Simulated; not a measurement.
# As4Nb5Ir4, a composed functional: a self-consistent calculation at fixed positions

Program: an electronic-structure code (development build), plane waves with its own PAW datasets. The cell is a known structure type with other elements put in, then strained and with its atoms displaced. It was generated, and needn't be a real material.

## Input

Lengths are in Å, energies in eV and positions fractional. Keys for the starting density, mixing and convergence are left out.

```yaml
crystal:
  lattice:
    - [-0.034477, 0.024894, 3.85712]
    - [5.143883, -5.286407, 1.846675]
    - [5.204779, 5.312825, -1.941778]
  atoms:
    - { symbol: As, position: [0.236528, 0.781492, 0.306786] }
    - { symbol: As, position: [0.12268, 0.660066, 0.863342] }
    - { symbol: As, position: [0.712678, 0.181905, 0.687857] }
    - { symbol: As, position: [0.861469, 0.339375, 0.177562] }
    - { symbol: Nb, position: [0.35118, 0.916373, 0.734139] }
    - { symbol: Nb, position: [0.311545, 0.265849, 0.944307] }
    - { symbol: Nb, position: [0.557105, 0.090167, 0.304859] }
    - { symbol: Nb, position: [0.804489, 0.66693, 0.134789] }
    - { symbol: Ir, position: [0.08132, 0.327447, 0.534741] }
    - { symbol: Ir, position: [0.38304, 0.517103, 0.29704] }
    - { symbol: Ir, position: [0.854129, 0.729816, 0.498871] }
    - { symbol: Ir, position: [0.576298, 0.474307, 0.728302] }
    - { symbol: Nb, position: [0.021735, 0.978581, 0.009486] }
kpoints:
  mp_grid: { grid: [5, 3, 3], shift: [0.5, 0.5, 0.0] }
magnetization:
  spin_polarized: false
scf:
  occupations: { method: fermi_dirac }
  lower_state_search: "off"
hamiltonian:
  pseudopotentials: { kind: paw }
  xc: { exchange: { slater: 0.65, rpbe: 0.35 }, correlation: lda }
basis:
  ecutwfc: 420
```

## Result

- Free energy: -88940.5207 eV per cell, -6841.5785 eV per atom (its zero depends on the PAW datasets)
- Energy extrapolated to zero smearing: -88940.3510 eV per cell
- Valence electrons: 193
- k-points at the start of the run: 23
- Spin: not polarised

Electrons near each atom are the smooth valence density's integral over a sphere (radii in Å: As 1.40, Nb 1.40, Ir 1.40). The spheres may overlap, only waves up to 11 Å⁻¹ are summed, and the values aren't ionic charges.

| Atom | Electrons |
|---|---|
| As 1 | 16.04 |
| As 2 | 14.54 |
| As 3 | 14.92 |
| As 4 | 14.76 |
| Nb 5 | 11.35 |
| Nb 6 | 11.47 |
| Nb 7 | 11.21 |
| Nb 8 | 12.12 |
| Ir 9 | 16.14 |
| Ir 10 | 17.01 |
| Ir 11 | 16.13 |
| Ir 12 | 16.40 |
| Nb 13 | 11.58 |

Long-wave Fourier components of the smooth valence density, as its integral over the cell times exp(-iG·r), in electrons:

| h k l | d, Å | Re | Im |
|---|---|---|---|
| 0 0 1 | 7.432 | -7.18 | -3.11 |
| 0 1 0 | 7.393 | -21.9 | 1.49 |
| 0 1 -1 | 5.312 | -5.31 | -5.90 |
| 0 1 1 | 5.174 | 16.9 | 4.68 |
| 0 0 2 | 3.716 | -24.8 | -0.06 |
| 0 2 0 | 3.696 | -19.5 | 0.15 |
| 1 0 0 | 3.640 | 7.25 | -3.14 |
| 1 0 -1 | 3.635 | 6.96 | -2.42 |
| 1 1 -1 | 3.610 | 11.0 | -2.85 |
| 1 1 0 | 3.592 | 13.4 | 9.43 |
| 0 1 -2 | 3.356 | 29.7 | -1.44 |
| 0 2 -1 | 3.345 | 8.51 | -8.61 |
| 0 1 2 | 3.286 | -11.2 | 1.05 |
| 0 2 1 | 3.276 | 10.9 | -2.64 |

This state isn't known to be the ground state.
